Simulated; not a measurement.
# Bi2Sn2O8, r2SCAN with spin-orbit coupling: a self-consistent calculation at fixed positions

Program: an electronic-structure code (development build), plane waves with its own PAW datasets. The cell is a known structure type with other elements put in, at an estimated volume. It was generated, and needn't be a real material.

## Input

Lengths are in Å, energies in eV and positions fractional. Keys for the starting density, mixing and convergence are left out.

```yaml
crystal:
  lattice:
    - [0.0, 4.867966, 0.0]
    - [5.44014, 0.0, 0.0]
    - [-1.583207, 2.433983, -5.789281]
  atoms:
    - { symbol: Bi, position: [0.7625, 0.75, 0.5] }
    - { symbol: Bi, position: [0.2375, 0.25, 0.5] }
    - { symbol: Sn, position: [0.0, 0.0, 0.0] }
    - { symbol: Sn, position: [0.5, 0.5, 0.0] }
    - { symbol: O, position: [0.996, 0.966, 0.69] }
    - { symbol: O, position: [0.186, 0.534, 0.31] }
    - { symbol: O, position: [0.004, 0.034, 0.31] }
    - { symbol: O, position: [0.814, 0.466, 0.69] }
    - { symbol: O, position: [0.354, 0.178, 0.876] }
    - { symbol: O, position: [0.73, 0.322, 0.124] }
    - { symbol: O, position: [0.646, 0.822, 0.124] }
    - { symbol: O, position: [0.27, 0.678, 0.876] }
kpoints:
  mp_grid: { grid: [4, 4, 3], shift: [0.5, 0.5, 0.5] }
magnetization:
  noncollinear: true
  spin_orbit: true
scf:
  occupations: { method: fermi_dirac }
hamiltonian:
  pseudopotentials: { kind: paw_fr }
  xc: r2scan
basis:
  ecutwfc: 500
```

## Result

- Free energy: -41352.7298 eV per cell, -3446.0608 eV per atom (its zero depends on the PAW datasets)
- Energy extrapolated to zero smearing: -41352.5800 eV per cell
- Valence electrons: 106
- k-points at the start of the run: 24
- Spin: spinor wavefunctions, with every site's spin moment under 0.01 μB

Electrons near each atom are the smooth valence density's integral over a sphere (radii in Å: Bi 1.40, Sn 1.40, O 0.95). The spheres may overlap, only waves up to 11 Å⁻¹ are summed, and the values aren't ionic charges.

| Atom | Electrons |
|---|---|
| Bi 1 | 12.76 |
| Bi 2 | 12.76 |
| Sn 3 | 13.20 |
| Sn 4 | 13.20 |
| O 5 | 5.77 |
| O 6 | 5.77 |
| O 7 | 5.77 |
| O 8 | 5.77 |
| O 9 | 5.74 |
| O 10 | 5.74 |
| O 11 | 5.74 |
| O 12 | 5.74 |

Long-wave Fourier components of the smooth valence density, as its integral over the cell times exp(-iG·r), in electrons:

| h k l | d, Å | Re | Im |
|---|---|---|---|
| 0 0 1 | 5.789 | 6.75 | 0.00 |
| 1 0 0 | 4.487 | 8.61 | 0.00 |
| 1 0 1 | 4.487 | -8.61 | 0.00 |
| 1 1 0 | 3.597 | 7.51 | 0.00 |
| 1 -1 1 | 3.597 | 7.51 | 0.00 |
| 1 1 1 | 3.250 | 34.0 | 0.00 |
| 1 -1 0 | 3.250 | 34.0 | 0.00 |
| 1 0 2 | 3.024 | 13.9 | 0.00 |
| 1 0 -1 | 3.024 | -13.9 | 0.00 |
| 0 0 2 | 2.895 | 18.1 | 0.00 |
| 1 1 -1 | 2.892 | 25.0 | 0.00 |
| 1 -1 2 | 2.892 | 25.0 | 0.00 |
| 0 2 -1 | 2.669 | 12.7 | 0.00 |
| 0 2 0 | 2.624 | 5.60 | 0.00 |

A later search on this cell and these settings reached a lower state, so the state above isn't the ground state.
